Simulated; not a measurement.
# Zr4Br4, a composed functional: a self-consistent calculation at fixed positions

Program: an electronic-structure code (development build), plane waves with its own PAW datasets. The cell is disordered. It was generated, and needn't be a real material.

## Input

Lengths are in Å, energies in eV and positions fractional. Keys for the starting density, mixing and convergence are left out.

```yaml
crystal:
  lattice:
    - [5.950146, 0.469934, 0.326554]
    - [-0.208302, 5.996215, 0.828093]
    - [1.062725, 0.027373, 6.175944]
  atoms:
    - { symbol: Zr, position: [0.218089, 0.921479, 0.01389] }
    - { symbol: Zr, position: [0.010514, 0.399963, 0.79035] }
    - { symbol: Zr, position: [0.186499, 0.391556, 0.258684] }
    - { symbol: Zr, position: [0.648834, 0.730618, 0.516123] }
    - { symbol: Br, position: [0.715353, 0.223578, 0.451693] }
    - { symbol: Br, position: [0.505041, 0.327288, 0.83795] }
    - { symbol: Br, position: [0.715844, 0.044546, 0.090708] }
    - { symbol: Br, position: [0.625392, 0.627886, 0.066346] }
kpoints:
  mp_grid: { grid: [3, 3, 3], shift: [0.0, 0.5, 0.0] }
magnetization:
  spin_polarized: false
scf:
  occupations: { method: fermi_dirac }
  lower_state_search: "off"
hamiltonian:
  pseudopotentials: { kind: paw }
  xc:
    exchange: { pbe: { weight: 1.0, kappa: 0.846, mu: 0.1556 } }
    correlation: pbe
basis:
  ecutwfc: 420
```

## Result

- Free energy: -27561.2330 eV per cell, -3445.1541 eV per atom (its zero depends on the PAW datasets)
- Energy extrapolated to zero smearing: -27561.0598 eV per cell
- Valence electrons: 76
- k-points at the start of the run: 14
- Spin: not polarised

Electrons near each atom are the smooth valence density's integral over a sphere (radii in Å: Zr 1.40, Br 1.40). The spheres may overlap, only waves up to 11 Å⁻¹ are summed, and the values aren't ionic charges.

| Atom | Electrons |
|---|---|
| Zr 1 | 9.77 |
| Zr 2 | 9.82 |
| Zr 3 | 9.82 |
| Zr 4 | 9.73 |
| Br 5 | 6.18 |
| Br 6 | 6.29 |
| Br 7 | 6.25 |
| Br 8 | 6.21 |

Long-wave Fourier components of the smooth valence density, as its integral over the cell times exp(-iG·r), in electrons:

| h k l | d, Å | Re | Im |
|---|---|---|---|
| 0 0 1 | 6.061 | 9.31 | -2.37 |
| 0 1 0 | 6.001 | -8.27 | -5.51 |
| 1 0 0 | 5.826 | -1.93 | 3.42 |
| 1 0 1 | 4.750 | -0.33 | -9.91 |
| 0 1 1 | 4.559 | 7.78 | -5.10 |
| 1 1 0 | 4.227 | -8.08 | -6.65 |
| 1 -1 0 | 4.135 | 0.41 | 8.66 |
| 0 1 -1 | 4.020 | 3.84 | 2.42 |
| 1 1 1 | 3.955 | 12.1 | -1.77 |
| 1 0 -1 | 3.805 | 6.15 | -12.7 |
| 1 -1 1 | 3.530 | 2.84 | -12.1 |
| 1 -1 -1 | 3.311 | -8.55 | -3.17 |
| 1 1 -1 | 3.124 | 0.82 | -1.28 |
| 0 0 2 | 3.030 | 5.05 | 0.55 |

This state isn't known to be the ground state.
